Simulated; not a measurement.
# Ni7Ti6, PBE: a self-consistent calculation at fixed positions

Program: an electronic-structure code (development build), plane waves with its own PAW datasets. The cell is disordered. It was generated, and needn't be a real material.

## Input

Lengths are in Å, energies in eV and positions fractional. Keys for the starting density, mixing and convergence are left out.

```yaml
crystal:
  lattice:
    - [5.050987, -0.283229, -0.52916]
    - [-0.413049, 5.92173, 0.081562]
    - [-0.610695, -0.280729, 5.666654]
  atoms:
    - { symbol: Ni, position: [0.27373, 0.696759, 0.184764] }
    - { symbol: Ti, position: [0.080995, 0.282902, 0.467994] }
    - { symbol: Ti, position: [0.623784, 0.847434, 0.515271] }
    - { symbol: Ni, position: [0.979706, 0.797213, 0.891044] }
    - { symbol: Ni, position: [0.451261, 0.401608, 0.302476] }
    - { symbol: Ni, position: [0.193514, 0.043461, 0.17865] }
    - { symbol: Ni, position: [0.458557, 0.830815, 0.871801] }
    - { symbol: Ni, position: [0.840432, 0.559361, 0.258294] }
    - { symbol: Ni, position: [0.186795, 0.51977, 0.819443] }
    - { symbol: Ti, position: [0.916494, 0.17507, 0.842456] }
    - { symbol: Ti, position: [0.626507, 0.494124, 0.761947] }
    - { symbol: Ti, position: [0.658179, 0.107547, 0.172997] }
    - { symbol: Ti, position: [0.124203, 0.847338, 0.520807] }
kpoints:
  mp_grid: { grid: [4, 3, 3], shift: [0.5, 0.5, 0.5] }
magnetization:
  spin_polarized: false
scf:
  occupations: { method: gaussian, width: 0.0152 }
  lower_state_search: "off"
hamiltonian:
  pseudopotentials: { kind: paw }
  xc: pbe
basis:
  ecutwfc: 420
```

## Result

- Free energy: -55871.2570 eV per cell, -4297.7890 eV per atom (its zero depends on the PAW datasets)
- Energy extrapolated to zero smearing: -55871.2560 eV per cell
- Valence electrons: 198
- k-points at the start of the run: 18
- Spin: not polarised

Electrons near each atom are the smooth valence density's integral over a sphere (radii in Å: Ni 1.38, Ti 1.40). The spheres may overlap, only waves up to 11 Å⁻¹ are summed, and the values aren't ionic charges.

| Atom | Electrons |
|---|---|
| Ni 1 | 18.67 |
| Ti 2 | 11.40 |
| Ti 3 | 11.42 |
| Ni 4 | 18.66 |
| Ni 5 | 18.25 |
| Ni 6 | 18.50 |
| Ni 7 | 18.40 |
| Ni 8 | 18.00 |
| Ni 9 | 18.49 |
| Ti 10 | 11.40 |
| Ti 11 | 11.20 |
| Ti 12 | 11.35 |
| Ti 13 | 11.51 |

Long-wave Fourier components of the smooth valence density, as its integral over the cell times exp(-iG·r), in electrons:

| h k l | d, Å | Re | Im |
|---|---|---|---|
| 0 1 0 | 5.880 | -9.79 | 30.8 |
| 0 0 1 | 5.574 | 19.5 | -14.8 |
| 1 0 0 | 4.931 | 7.98 | -23.9 |
| 0 1 -1 | 4.163 | 23.3 | 13.3 |
| 1 0 -1 | 4.157 | 11.7 | -18.4 |
| 1 -1 0 | 4.057 | -5.22 | -0.94 |
| 0 1 1 | 3.937 | -7.44 | 16.6 |
| 1 1 0 | 3.550 | 15.8 | -2.67 |
| 1 -1 -1 | 3.516 | 13.2 | 4.33 |
| 1 0 1 | 3.357 | -3.70 | 1.67 |
| 1 1 -1 | 3.284 | 15.8 | 8.66 |
| 1 -1 1 | 3.087 | -44.7 | -5.15 |
| 0 2 0 | 2.940 | 2.98 | 8.03 |
| 0 0 2 | 2.787 | -40.7 | 26.9 |

This state isn't known to be the ground state.
